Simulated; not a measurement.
# Rh6La8, PBE: a self-consistent calculation at fixed positions

Program: an electronic-structure code (development build), plane waves with its own PAW datasets. The cell is a slab in vacuum. It was generated, and needn't be a real material.

## Input

Lengths are in Å, energies in eV and positions fractional. Keys for the starting density, mixing and convergence are left out.

```yaml
crystal:
  lattice:
    - [7.635666, 0.0, 0.0]
    - [-2.719964, 7.213773, 0.0]
    - [0.0, 0.0, 14.921257]
  atoms:
    - { symbol: Rh, position: [0.970364, 0.349124, 0.240072] }
    - { symbol: Rh, position: [0.976916, 0.844458, 0.344093] }
    - { symbol: Rh, position: [0.606742, 0.721391, 0.132159] }
    - { symbol: Rh, position: [0.092872, 0.718338, 0.028924] }
    - { symbol: Rh, position: [0.401866, 0.150812, 0.185901] }
    - { symbol: Rh, position: [0.425689, 0.657716, 0.394795] }
    - { symbol: La, position: [0.969904, 0.963141, 0.125352] }
    - { symbol: La, position: [0.78973, 0.40916, 0.075816] }
    - { symbol: La, position: [0.218034, 0.712933, 0.243857] }
    - { symbol: La, position: [0.654398, 0.540758, 0.294202] }
    - { symbol: La, position: [0.298637, 0.409334, 0.078641] }
    - { symbol: La, position: [0.221646, 0.206813, 0.336238] }
    - { symbol: La, position: [0.664279, 0.037977, 0.290043] }
    - { symbol: La, position: [0.463427, 0.9577, 0.028915] }
kpoints:
  mp_grid: { grid: [3, 3, 1], shift: [0.5, 0.5, 0.0] }
magnetization:
  spin_polarized: false
scf:
  occupations: { method: cold, width: 0.0114 }
  lower_state_search: "off"
hamiltonian:
  pseudopotentials: { kind: paw }
  xc: pbe
basis:
  ecutwfc: 420
```

## Result

- Free energy: -88419.9861 eV per cell, -6315.7133 eV per atom (its zero depends on the PAW datasets)
- Energy extrapolated to zero smearing: -88419.9861 eV per cell
- Valence electrons: 190
- k-points at the start of the run: 5
- Spin: not polarised

Electrons near each atom are the smooth valence density's integral over a sphere (radii in Å: Rh 1.40, La 1.40). The spheres may overlap, only waves up to 11 Å⁻¹ are summed, and the values aren't ionic charges.

| Atom | Electrons |
|---|---|
| Rh 1 | 16.30 |
| Rh 2 | 16.21 |
| Rh 3 | 16.33 |
| Rh 4 | 16.25 |
| Rh 5 | 16.34 |
| Rh 6 | 16.12 |
| La 7 | 8.32 |
| La 8 | 8.27 |
| La 9 | 8.35 |
| La 10 | 8.37 |
| La 11 | 8.27 |
| La 12 | 8.34 |
| La 13 | 8.27 |
| La 14 | 8.30 |

Long-wave Fourier components of the smooth valence density, as its integral over the cell times exp(-iG·r), in electrons:

| h k l | d, Å | Re | Im |
|---|---|---|---|
| 0 0 1 | 14.921 | 38.5 | -130 |
| 0 0 2 | 7.461 | -26.0 | -16.0 |
| 0 1 0 | 7.214 | -3.17 | 26.9 |
| 1 0 0 | 7.145 | -1.51 | -12.6 |
| 0 1 1 | 6.495 | 7.62 | 2.48 |
| 0 1 -1 | 6.495 | -7.16 | 1.42 |
| 1 0 1 | 6.444 | -1.24 | -0.74 |
| 1 0 -1 | 6.444 | 5.24 | -1.98 |
| 1 -1 0 | 6.310 | 2.40 | -2.04 |
| 1 -1 1 | 5.812 | -15.4 | -23.2 |
| 1 -1 -1 | 5.812 | -18.9 | -6.02 |
| 0 1 2 | 5.186 | -16.1 | 24.2 |
| 0 1 -2 | 5.186 | 6.43 | 23.5 |
| 1 0 2 | 5.160 | 0.86 | -1.58 |

This state isn't known to be the ground state.
